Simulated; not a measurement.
# Er2Pd4Si3B, PBEsol: a self-consistent calculation at fixed positions

Program: an electronic-structure code (development build), plane waves with its own PAW datasets. The cell is a crystal's, with a point defect. It was generated, and needn't be a real material.

## Input

Lengths are in Å, energies in eV and positions fractional. Keys for the starting density, mixing and convergence are left out.

```yaml
crystal:
  lattice:
    - [-0.07311, 8.063235, -0.149583]
    - [3.962358, -0.036555, 0.063068]
    - [1.883911, 2.091204, -4.748425]
  atoms:
    - { symbol: Er, position: [0.004161, 0.023103, 0.990334] }
    - { symbol: Er, position: [0.488859, 0.005226, 0.008802] }
    - { symbol: Pd, position: [0.360052, 0.244808, 0.499034] }
    - { symbol: Pd, position: [0.862413, 0.246859, 0.495966] }
    - { symbol: Pd, position: [0.125028, 0.761106, 0.496522] }
    - { symbol: Pd, position: [0.624029, 0.736817, 0.507159] }
    - { symbol: Si, position: [0.188686, 0.371379, 0.257575] }
    - { symbol: B, position: [0.671263, 0.372093, 0.255041] }
    - { symbol: Si, position: [0.30259, 0.602814, 0.751398] }
    - { symbol: Si, position: [0.812644, 0.640679, 0.745756] }
kpoints:
  mp_grid: { grid: [3, 5, 4], shift: [0.0, 0.5, 0.0] }
magnetization:
  spin_polarized: false
scf:
  occupations: { method: gaussian, width: 0.0247 }
  lower_state_search: "off"
hamiltonian:
  pseudopotentials: { kind: paw }
  xc: pbesol
basis:
  ecutwfc: 420
```

## Result

- Free energy: -53594.3720 eV per cell, -5359.4372 eV per atom (its zero depends on the PAW datasets)
- Energy extrapolated to zero smearing: -53594.3626 eV per cell
- Valence electrons: 131
- k-points at the start of the run: 31
- Spin: not polarised

Electrons near each atom are the smooth valence density's integral over a sphere (radii in Å: Er 1.40, Pd 1.40, Si 1.40, B 1.15). The spheres may overlap, only waves up to 11 Å⁻¹ are summed, and the values aren't ionic charges.

| Atom | Electrons |
|---|---|
| Er 1 | 20.09 |
| Er 2 | 20.09 |
| Pd 3 | 17.90 |
| Pd 4 | 17.76 |
| Pd 5 | 17.97 |
| Pd 6 | 17.66 |
| Si 7 | 4.24 |
| B 8 | 2.53 |
| Si 9 | 4.12 |
| Si 10 | 4.00 |

Long-wave Fourier components of the smooth valence density, as its integral over the cell times exp(-iG·r), in electrons:

| h k l | d, Å | Re | Im |
|---|---|---|---|
| 1 0 0 | 7.316 | 0.32 | -2.96 |
| 1 0 1 | 5.066 | -1.01 | -0.12 |
| 0 0 1 | 4.738 | -23.6 | 0.24 |
| 2 0 1 | 3.759 | 33.2 | 1.69 |
| 0 1 0 | 3.696 | 28.2 | -3.16 |
| 2 0 0 | 3.658 | 23.2 | 0.61 |
| 0 1 1 | 3.613 | 26.4 | -2.79 |
| 1 -1 0 | 3.546 | 1.78 | -1.07 |
| 1 1 1 | 3.463 | -1.09 | -0.87 |
| 1 0 -1 | 3.381 | 0.29 | -2.73 |
| 1 1 0 | 3.098 | 1.03 | -4.29 |
| 1 -1 -1 | 3.054 | -0.36 | -1.11 |
| 2 -1 0 | 2.849 | -12.5 | 0.71 |
| 2 1 1 | 2.800 | -12.1 | -5.54 |

This state isn't known to be the ground state.
